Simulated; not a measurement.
# PtCr2S4, PBE: a self-consistent calculation at fixed positions

Program: an electronic-structure code (development build), plane waves with its own PAW datasets. The cell is a known structure type with other elements put in, then strained and with its atoms displaced. It was generated, and needn't be a real material.

## Input

Lengths are in Å, energies in eV and positions fractional. Keys for the starting density, mixing and convergence are left out.

```yaml
crystal:
  lattice:
    - [-0.004723, 3.32561, -0.134423]
    - [5.752522, -0.008204, 0.017555]
    - [-2.796233, 1.885657, -5.578994]
  atoms:
    - { symbol: Pt, position: [0.470078, 0.504054, 0.991211] }
    - { symbol: Cr, position: [0.280326, 0.749366, 0.520176] }
    - { symbol: Cr, position: [0.781828, 0.242332, 0.475626] }
    - { symbol: S, position: [0.8675, 0.484169, 0.265687] }
    - { symbol: S, position: [0.231168, 0.567132, 0.754728] }
    - { symbol: S, position: [0.346712, 0.892296, 0.182727] }
    - { symbol: S, position: [0.592632, 0.011796, 0.765733] }
kpoints:
  mp_grid: { grid: [6, 4, 4], shift: [0.5, 0.5, 0.5] }
magnetization:
  spin_polarized: false
scf:
  occupations: { method: fermi_dirac }
  lower_state_search: "off"
hamiltonian:
  pseudopotentials: { kind: paw }
  xc: pbe
basis:
  ecutwfc: 420
```

## Result

- Free energy: -22884.8491 eV per cell, -3269.2642 eV per atom (its zero depends on the PAW datasets)
- Energy extrapolated to zero smearing: -22884.6919 eV per cell
- Valence electrons: 70
- k-points at the start of the run: 48
- Spin: not polarised

Electrons near each atom are the smooth valence density's integral over a sphere (radii in Å: Pt 1.40, Cr 1.40, S 1.32). The spheres may overlap, only waves up to 11 Å⁻¹ are summed, and the values aren't ionic charges.

| Atom | Electrons |
|---|---|
| Pt 1 | 17.85 |
| Cr 2 | 14.03 |
| Cr 3 | 13.43 |
| S 4 | 5.82 |
| S 5 | 5.97 |
| S 6 | 5.92 |
| S 7 | 5.48 |

Long-wave Fourier components of the smooth valence density, as its integral over the cell times exp(-iG·r), in electrons:

| h k l | d, Å | Re | Im |
|---|---|---|---|
| 0 0 1 | 5.490 | -6.90 | 0.93 |
| 0 1 0 | 5.121 | -14.8 | 4.27 |
| 0 1 -1 | 5.070 | -10.3 | 0.80 |
| 1 0 1 | 3.249 | -8.33 | -6.91 |
| 1 0 0 | 3.108 | -12.5 | -3.52 |
| 0 1 1 | 3.105 | -12.4 | 1.21 |
| 0 1 -2 | 3.071 | -16.1 | 1.55 |
| 1 -1 1 | 2.879 | 21.2 | -0.33 |
| 0 2 -1 | 2.876 | 23.9 | -0.81 |
| 1 1 0 | 2.869 | 25.7 | -1.99 |
| 0 0 2 | 2.745 | 18.8 | 0.77 |
| 1 1 1 | 2.625 | -14.0 | 4.29 |
| 1 -1 2 | 2.619 | -2.21 | 6.07 |
| 1 0 2 | 2.562 | -14.1 | -0.58 |

This state isn't known to be the ground state.
